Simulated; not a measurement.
# Si8Ca8, a composed functional: a self-consistent calculation at fixed positions

Program: an electronic-structure code (development build), plane waves with its own PAW datasets. The cell is a slab in vacuum. It was generated, and needn't be a real material.

## Input

Lengths are in Å, energies in eV and positions fractional. Keys for the starting density, mixing and convergence are left out.

```yaml
crystal:
  lattice:
    - [3.936283, 0.0, 0.0]
    - [0.006113, 4.672016, 0.0]
    - [0.0, 0.0, 37.31054364]
  atoms:
    - { symbol: Si, position: [0.775102, 0.993676, 0.22781764] }
    - { symbol: Si, position: [0.71136, 0.467231, 0.38941486] }
    - { symbol: Si, position: [0.78833, 0.970052, 0.51899116] }
    - { symbol: Si, position: [0.662497, 0.373005, 0.67669428] }
    - { symbol: Si, position: [0.309819, 0.452756, 0.34660916] }
    - { symbol: Si, position: [0.274379, 0.947588, 0.4758121] }
    - { symbol: Si, position: [0.18069, 0.3722, 0.63618574] }
    - { symbol: Si, position: [0.216126, 0.902738, 0.77218236] }
    - { symbol: Ca, position: [0.768918, 0.966929, 0.31065012] }
    - { symbol: Ca, position: [0.779673, 0.44927, 0.45113835] }
    - { symbol: Ca, position: [0.805494, 0.99901, 0.61361923] }
    - { symbol: Ca, position: [0.656721, 0.488226, 0.75088833] }
    - { symbol: Ca, position: [0.24599, 0.462094, 0.25538608] }
    - { symbol: Ca, position: [0.270278, 0.994712, 0.40509396] }
    - { symbol: Ca, position: [0.22629, 0.518541, 0.54288233] }
    - { symbol: Ca, position: [0.220784, 0.895736, 0.68728342] }
kpoints:
  mp_grid: { grid: [5, 4, 1], shift: [0.0, 0.5, 0.0] }
magnetization:
  spin_polarized: false
scf:
  occupations: { method: fermi_dirac }
  lower_state_search: "off"
hamiltonian:
  pseudopotentials: { kind: paw }
  xc: { exchange: r2scan, correlation: pbe }
efield:
  axis: 3
  dipole_correction: true
basis:
  ecutwfc: 500
```

## Result

- Free energy: -19686.9050 eV per cell, -1230.4316 eV per atom (its zero depends on the PAW datasets)
- Energy extrapolated to zero smearing: -19686.7486 eV per cell
- Valence electrons: 112
- k-points at the start of the run: 10
- Spin: not polarised

Electrons near each atom are the smooth valence density's integral over a sphere (radii in Å: Si 1.40, Ca 1.40). The spheres may overlap, only waves up to 11 Å⁻¹ are summed, and the values aren't ionic charges.

| Atom | Electrons |
|---|---|
| Si 1 | 2.85 |
| Si 2 | 3.56 |
| Si 3 | 3.20 |
| Si 4 | 3.38 |
| Si 5 | 3.26 |
| Si 6 | 3.30 |
| Si 7 | 3.45 |
| Si 8 | 2.90 |
| Ca 9 | 8.34 |
| Ca 10 | 8.66 |
| Ca 11 | 8.55 |
| Ca 12 | 8.44 |
| Ca 13 | 8.34 |
| Ca 14 | 8.55 |
| Ca 15 | 8.36 |
| Ca 16 | 8.50 |

Long-wave Fourier components of the smooth valence density, as its integral over the cell times exp(-iG·r), in electrons:

| h k l | d, Å | Re | Im |
|---|---|---|---|
| 0 0 1 | 37.310 | -59.0 | 1.15 |
| 0 0 2 | 18.655 | -15.6 | 1.40 |
| 0 0 3 | 12.437 | 15.5 | -4.98 |
| 0 0 4 | 9.328 | 12.2 | 6.74 |
| 0 0 5 | 7.462 | -2.42 | -7.04 |
| 0 0 6 | 6.218 | -13.5 | 4.17 |
| 0 0 7 | 5.330 | 3.43 | 3.33 |
| 0 1 0 | 4.672 | 0.02 | 0.55 |
| 0 0 8 | 4.664 | 3.29 | -9.59 |
| 0 1 1 | 4.636 | -5.73 | 0.21 |
| 0 1 -1 | 4.636 | 2.35 | 1.09 |
| 0 1 2 | 4.532 | 0.13 | -3.84 |
| 0 1 -2 | 4.532 | -2.71 | 0.08 |
| 0 1 3 | 4.374 | 15.4 | 3.06 |

This state isn't known to be the ground state.
